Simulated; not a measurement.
# Tb2N2, a composed functional +U: a self-consistent calculation at fixed positions

Program: an electronic-structure code (development build), plane waves with its own PAW datasets. The cell is strained, with displaced atoms. It was generated, and needn't be a real material.

## Input

Lengths are in Å, energies in eV and positions fractional. Keys for the starting density, mixing and convergence are left out.

```yaml
crystal:
  lattice:
    - [-2.484686, -0.002399, 2.482504]
    - [2.488886, 0.01106, 2.486705]
    - [0.01346, 4.951242, 0.008661]
  atoms:
    - { symbol: Tb, position: [0.97159, 0.986151, 0.017994] }
    - { symbol: Tb, position: [0.570591, 0.533931, 0.52042] }
    - { symbol: "N", position: [0.998875, 0.05165, 0.48019] }
    - { symbol: "N", position: [0.50195, 0.493145, 0.992723] }
kpoints:
  mp_grid: { grid: [5, 5, 4], shift: [0.5, 0.5, 0.0] }
magnetization:
  spin_polarized: false
scf:
  occupations: { method: fermi_dirac, width: 0.0323 }
hamiltonian:
  pseudopotentials: { kind: paw }
  xc: { exchange: { rpbe: 0.16, rpw86: 0.84 }, correlation: pbesol }
  hubbard:
    projectors: all-electron-ortho-atomic
    sites: [{ species: Tb, l: f, u_eff: 4.71 }]
basis:
  ecutwfc: 420
```

## Result

- Free energy: -20796.4299 eV per cell, -5199.1075 eV per atom (its zero depends on the PAW datasets)
- Energy extrapolated to zero smearing: -20796.4299 eV per cell
- Valence electrons: 48
- k-points at the start of the run: 51
- Spin: not polarised

Electrons near each atom are the smooth valence density's integral over a sphere (radii in Å: Tb 1.40, N 1.02). The spheres may overlap, only waves up to 11 Å⁻¹ are summed, and the values aren't ionic charges.

| Atom | Electrons |
|---|---|
| Tb 1 | 16.89 |
| Tb 2 | 16.92 |
| N 3 | 4.87 |
| N 4 | 4.84 |

Eigenvalues of the Hubbard occupation matrices (for one spin):

- Tb 1 4f: 0.01 0.03 0.03 1.00 1.00 1.00 1.00
- Tb 2 4f: 0.01 0.03 0.03 1.00 1.00 1.00 1.00

Long-wave Fourier components of the smooth valence density, as its integral over the cell times exp(-iG·r), in electrons:

| h k l | d, Å | Re | Im |
|---|---|---|---|
| 0 0 1 | 4.951 | 0.06 | -0.13 |
| 0 1 0 | 3.518 | 0.04 | 2.40 |
| 1 0 0 | 3.512 | 1.03 | 7.91 |
| 0 1 1 | 2.877 | 14.9 | -3.67 |
| 1 0 -1 | 2.867 | 14.5 | 0.34 |
| 1 0 1 | 2.863 | 13.7 | -5.86 |
| 0 1 -1 | 2.859 | 15.5 | 2.77 |
| 1 -1 0 | 2.487 | 25.0 | -0.52 |
| 1 1 0 | 2.485 | 23.0 | -4.24 |
| 0 0 2 | 2.476 | 24.7 | -3.60 |
| 1 -1 -1 | 2.227 | -0.08 | 1.82 |
| 1 1 1 | 2.224 | 2.47 | 8.11 |
| 1 1 -1 | 2.218 | 0.78 | 8.55 |
| 1 -1 1 | 2.217 | 0.80 | 1.68 |

This state isn't known to be the ground state.
